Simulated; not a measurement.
# Bi2YClO4Ge2Te2Zr2, a composed functional: a self-consistent calculation at fixed positions

Program: an electronic-structure code (development build), plane waves with its own PAW datasets. The cell is a stack of two films. It was generated, and needn't be a real material.

## Input

Lengths are in Å, energies in eV and positions fractional. Keys for the starting density, mixing and convergence are left out.

```yaml
crystal:
  lattice:
    - [8.942559, -0.093743, 0.020362]
    - [0.038347, -3.879962, 0.030448]
    - [0.017847, -0.06524, 8.199287]
  atoms:
    - { symbol: Bi, position: [0.612178, 0.510475, 0.115329] }
    - { symbol: Bi, position: [0.122177, 0.502577, 0.11295] }
    - { symbol: "Y", position: [0.872427, 0.012319, 0.331487] }
    - { symbol: Cl, position: [0.369187, 0.015235, 0.340986] }
    - { symbol: O, position: [0.731526, 0.984548, 0.110162] }
    - { symbol: O, position: [0.724053, 0.495498, 0.3407] }
    - { symbol: O, position: [0.005903, 0.994555, 0.110733] }
    - { symbol: O, position: [0.009002, 0.509219, 0.337536] }
    - { symbol: Ge, position: [0.378931, 0.257011, 0.680413] }
    - { symbol: Ge, position: [0.460397, 0.774136, 0.904627] }
    - { symbol: Te, position: [0.074035, 0.762424, 0.850124] }
    - { symbol: Te, position: [0.766154, 0.268894, 0.739098] }
    - { symbol: Zr, position: [0.582262, 0.779507, 0.570721] }
    - { symbol: Zr, position: [0.087839, 0.258921, 0.570529] }
kpoints:
  mp_grid: { grid: [2, 5, 3], shift: [0.5, 0.5, 0.5] }
magnetization:
  spin_polarized: false
scf:
  occupations: { method: methfessel_paxton, width: 0.0706 }
  lower_state_search: "off"
hamiltonian:
  pseudopotentials: { kind: paw }
  xc: { exchange: b88, correlation: vwn5 }
basis:
  ecutwfc: 420
```

## Result

- Free energy: -63685.0942 eV per cell, -4548.9353 eV per atom (its zero depends on the PAW datasets)
- Energy extrapolated to zero smearing: -63685.0952 eV per cell
- Valence electrons: 156
- k-points at the start of the run: 15
- Spin: not polarised

Electrons near each atom are the smooth valence density's integral over a sphere (radii in Å: Bi 1.40, Y 1.40, Cl 1.28, O 0.95, Ge 1.40, Te 1.40, Zr 1.40). The spheres may overlap, only waves up to 11 Å⁻¹ are summed, and the values aren't ionic charges.

| Atom | Electrons |
|---|---|
| Bi 1 | 12.99 |
| Bi 2 | 13.13 |
| Y 3 | 9.17 |
| Cl 4 | 6.24 |
| O 5 | 5.71 |
| O 6 | 5.73 |
| O 7 | 5.78 |
| O 8 | 5.80 |
| Ge 9 | 13.00 |
| Ge 10 | 13.00 |
| Te 11 | 14.43 |
| Te 12 | 14.24 |
| Zr 13 | 9.98 |
| Zr 14 | 10.00 |

Long-wave Fourier components of the smooth valence density, as its integral over the cell times exp(-iG·r), in electrons:

| h k l | d, Å | Re | Im |
|---|---|---|---|
| 1 0 0 | 8.941 | 3.97 | 8.11 |
| 0 0 1 | 8.198 | 8.59 | 6.48 |
| 1 0 1 | 6.055 | 11.8 | -15.7 |
| 1 0 -1 | 6.030 | -9.04 | 9.43 |
| 2 0 0 | 4.471 | 15.8 | -17.4 |
| 0 0 2 | 4.099 | -14.3 | -11.7 |
| 2 0 1 | 3.932 | -0.14 | -12.3 |
| 2 0 -1 | 3.918 | 15.6 | -17.0 |
| 0 1 0 | 3.879 | -6.66 | 0.38 |
| 1 0 2 | 3.732 | -3.34 | -1.38 |
| 1 0 -2 | 3.720 | -6.99 | -14.7 |
| 1 1 0 | 3.585 | 3.19 | -4.77 |
| 1 -1 0 | 3.532 | -3.11 | 7.09 |
| 0 1 1 | 3.528 | 1.09 | 27.0 |

This state isn't known to be the ground state.
